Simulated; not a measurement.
# Pd6Ir3, revPBE with spin-orbit coupling: a self-consistent calculation at fixed positions

Program: an electronic-structure code (development build), plane waves with its own PAW datasets. The cell is a known structure type with other elements put in, at an estimated volume. It was generated, and needn't be a real material.

## Input

Lengths are in Å, energies in eV and positions fractional. Keys for the starting density, mixing and convergence are left out.

```yaml
crystal:
  lattice:
    - [0.0, 3.261917, 0.0]
    - [8.141344, -1.630959, 0.0]
    - [0.061813, 0.0, -4.329573]
  atoms:
    - { symbol: Pd, position: [0.4556, 0.9112, 0.2246] }
    - { symbol: Pd, position: [0.5444, 0.0888, 0.7754] }
    - { symbol: Pd, position: [0.8804, 0.7608, 0.7198] }
    - { symbol: Pd, position: [0.1196, 0.2392, 0.2802] }
    - { symbol: Ir, position: [0.0, 0.0, 0.5] }
    - { symbol: Ir, position: [0.3398, 0.6796, 0.9973] }
    - { symbol: Ir, position: [0.6602, 0.3204, 0.0027] }
    - { symbol: Pd, position: [0.7809, 0.5618, 0.2455] }
    - { symbol: Pd, position: [0.2191, 0.4382, 0.7545] }
kpoints:
  mp_grid: { grid: [6, 3, 4], shift: [0.5, 0.5, 0.5] }
magnetization:
  noncollinear: true
  spin_orbit: true
scf:
  occupations: { method: fermi_dirac }
hamiltonian:
  pseudopotentials: { kind: paw_fr }
  xc: revpbe
basis:
  ecutwfc: 420
```

## Result

- Free energy: -77780.0289 eV per cell, -8642.2254 eV per atom (its zero depends on the PAW datasets)
- Energy extrapolated to zero smearing: -77779.8999 eV per cell
- Valence electrons: 159
- k-points at the start of the run: 36
- Spin: spinor wavefunctions, with every site's spin moment under 0.01 μB

Electrons near each atom are the smooth valence density's integral over a sphere (radii in Å: Pd 1.40, Ir 1.40). The spheres may overlap, only waves up to 11 Å⁻¹ are summed, and the values aren't ionic charges.

| Atom | Electrons |
|---|---|
| Pd 1 | 18.85 |
| Pd 2 | 18.85 |
| Pd 3 | 18.83 |
| Pd 4 | 18.83 |
| Ir 5 | 18.14 |
| Ir 6 | 18.08 |
| Ir 7 | 18.08 |
| Pd 8 | 18.53 |
| Pd 9 | 18.53 |

Long-wave Fourier components of the smooth valence density, as its integral over the cell times exp(-iG·r), in electrons:

| h k l | d, Å | Re | Im |
|---|---|---|---|
| 0 1 0 | 8.140 | 1.94 | 0.00 |
| 0 0 1 | 4.330 | 12.9 | 0.00 |
| 0 2 0 | 4.070 | 1.21 | 0.00 |
| 0 1 1 | 3.845 | -22.4 | 0.00 |
| 0 1 -1 | 3.800 | -17.2 | 0.00 |
| 1 0 0 | 3.198 | -1.66 | 0.00 |
| 1 -1 0 | 3.198 | -1.66 | 0.00 |
| 0 2 1 | 2.987 | -14.5 | 0.00 |
| 0 2 -1 | 2.945 | -17.2 | 0.00 |
| 1 1 0 | 2.796 | -12.9 | 0.00 |
| 1 -2 0 | 2.796 | -12.9 | 0.00 |
| 0 3 0 | 2.713 | 11.5 | 0.00 |
| 1 0 1 | 2.576 | -22.1 | 0.00 |
| 1 -1 -1 | 2.576 | -22.1 | 0.00 |

This state isn't known to be the ground state.
